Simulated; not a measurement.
# YO6Ba2Nb, r2SCAN: a self-consistent calculation at fixed positions

Program: an electronic-structure code (development build), plane waves with its own PAW datasets. The cell is strained, with displaced atoms. It was generated, and needn't be a real material.

## Input

Lengths are in Å, energies in eV and positions fractional. Keys for the starting density, mixing and convergence are left out.

```yaml
crystal:
  lattice:
    - [0.000653, 4.285743, 4.283366]
    - [4.285129, -0.001084, 4.285103]
    - [4.284919, 4.28727, -0.000874]
  atoms:
    - { symbol: "Y", position: [0.999091, 0.017667, 0.004067] }
    - { symbol: O, position: [0.704202, 0.25928, 0.309749] }
    - { symbol: O, position: [0.235678, 0.752871, 0.291147] }
    - { symbol: O, position: [0.259452, 0.74489, 0.709584] }
    - { symbol: O, position: [0.753265, 0.265837, 0.710817] }
    - { symbol: O, position: [0.26481, 0.266552, 0.773577] }
    - { symbol: O, position: [0.751087, 0.727592, 0.23079] }
    - { symbol: Ba, position: [0.254682, 0.233571, 0.233691] }
    - { symbol: Ba, position: [0.71135, 0.775563, 0.748622] }
    - { symbol: Nb, position: [0.509499, 0.517737, 0.474469] }
kpoints:
  mp_grid: { grid: [4, 4, 4], shift: [0.0, 0.0, 0.0] }
magnetization:
  spin_polarized: false
scf:
  occupations: { method: cold, width: 0.0958 }
  lower_state_search: "off"
hamiltonian:
  pseudopotentials: { kind: paw }
  xc: r2scan
basis:
  ecutwfc: 500
```

## Result

- Free energy: -23781.0424 eV per cell, -2378.1042 eV per atom (its zero depends on the PAW datasets)
- Energy extrapolated to zero smearing: -23781.0424 eV per cell
- Valence electrons: 80
- k-points at the start of the run: 36
- Spin: not polarised

Electrons near each atom are the smooth valence density's integral over a sphere (radii in Å: Y 1.40, O 0.95, Ba 1.40, Nb 1.40). The spheres may overlap, only waves up to 11 Å⁻¹ are summed, and the values aren't ionic charges.

| Atom | Electrons |
|---|---|
| Y 1 | 8.96 |
| O 2 | 5.81 |
| O 3 | 5.75 |
| O 4 | 5.71 |
| O 5 | 5.70 |
| O 6 | 5.72 |
| O 7 | 5.75 |
| Ba 8 | 7.35 |
| Ba 9 | 7.33 |
| Nb 10 | 12.14 |

Long-wave Fourier components of the smooth valence density, as the integral over the cell of the density times exp(-iG·r), in electrons:

| h k l | d, Å | Re | Im |
|---|---|---|---|
| 0 1 0 | 4.950 | -2.37 | 0.12 |
| 0 0 1 | 4.949 | -5.77 | -1.35 |
| 1 1 1 | 4.948 | -9.48 | -0.81 |
| 1 0 0 | 4.947 | -5.20 | 0.17 |
| 1 0 1 | 4.287 | 15.7 | -1.47 |
| 0 1 1 | 4.285 | 15.9 | -0.74 |
| 1 1 0 | 4.285 | 15.4 | -2.01 |
| 0 1 -1 | 3.031 | 9.44 | -2.26 |
| 1 1 2 | 3.031 | 10.4 | 1.44 |
| 1 -1 0 | 3.030 | 9.64 | -0.77 |
| 1 2 1 | 3.030 | 10.3 | -2.23 |
| 2 1 1 | 3.030 | 9.89 | 2.71 |
| 1 0 -1 | 3.029 | 10.2 | -1.70 |
| 1 0 2 | 2.585 | 1.72 | -1.73 |

This state isn't known to be the ground state.
